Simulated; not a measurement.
# Hf2Co4, r2SCAN +U: a self-consistent calculation at fixed positions

Program: an electronic-structure code (development build), plane waves with its own PAW datasets. The cell is strained, with displaced atoms. It was generated, and needn't be a real material.

## Input

Lengths are in Å, energies in eV and positions fractional. Keys for the starting density, mixing and convergence are left out.

```yaml
crystal:
  lattice:
    - [0.006696, 3.501753, 3.434346]
    - [3.500492, 0.005823, 3.435219]
    - [3.531745, 3.53388, -0.02543]
  atoms:
    - { symbol: Hf, position: [0.949421, 0.023002, 0.009332] }
    - { symbol: Hf, position: [0.214653, 0.287543, 0.26571] }
    - { symbol: Co, position: [0.596367, 0.61726, 0.61708] }
    - { symbol: Co, position: [0.133406, 0.623348, 0.654923] }
    - { symbol: Co, position: [0.620441, 0.612237, 0.13797] }
    - { symbol: Co, position: [0.604503, 0.140889, 0.637229] }
kpoints:
  mp_grid: { grid: [5, 5, 5], shift: [0.0, 0.0, 0.0] }
magnetization:
  spin_polarized: false
scf:
  occupations: { method: fermi_dirac }
  lower_state_search: "off"
hamiltonian:
  pseudopotentials: { kind: paw }
  xc: r2scan
  hubbard:
    projectors: all-electron-ortho-atomic
    sites: [{ species: Hf, l: d, u_eff: 3.23 }]
basis:
  ecutwfc: 500
```

## Result

- Free energy: -51985.7120 eV per cell, -8664.2853 eV per atom (its zero depends on the PAW datasets)
- Energy extrapolated to zero smearing: -51985.5660 eV per cell
- Valence electrons: 120
- k-points at the start of the run: 63
- Spin: not polarised

Electrons near each atom are the smooth valence density's integral over a sphere (radii in Å: Hf 1.40, Co 1.39). The spheres may overlap, only waves up to 11 Å⁻¹ are summed, and the values aren't ionic charges.

| Atom | Electrons |
|---|---|
| Hf 1 | 23.90 |
| Hf 2 | 23.92 |
| Co 3 | 17.18 |
| Co 4 | 17.12 |
| Co 5 | 17.07 |
| Co 6 | 17.07 |

Eigenvalues of the Hubbard occupation matrices (for one spin):

- Hf 1 5d: 0.29 0.29 0.31 0.32 0.33
- Hf 2 5d: 0.28 0.28 0.30 0.33 0.33

Long-wave Fourier components of the smooth valence density, as its integral over the cell times exp(-iG·r), in electrons:

| h k l | d, Å | Re | Im |
|---|---|---|---|
| 0 0 1 | 4.066 | -0.38 | -0.07 |
| 1 1 1 | 4.026 | -3.14 | 7.50 |
| 0 1 0 | 4.018 | -7.30 | -4.89 |
| 1 0 0 | 4.016 | -0.11 | 2.63 |
| 1 0 1 | 3.515 | 7.29 | 2.51 |
| 0 1 1 | 3.513 | 2.00 | 2.50 |
| 1 1 0 | 3.447 | 4.42 | 3.93 |
| 1 1 2 | 2.498 | 29.4 | -11.4 |
| 1 -1 0 | 2.471 | 27.0 | 12.3 |
| 0 1 -1 | 2.470 | 29.6 | -2.70 |
| 1 0 -1 | 2.469 | 27.9 | 11.2 |
| 2 1 1 | 2.452 | 29.8 | 7.59 |
| 1 2 1 | 2.452 | 29.2 | -8.71 |
| 1 0 2 | 2.128 | 23.2 | 33.9 |

This state isn't known to be the ground state.
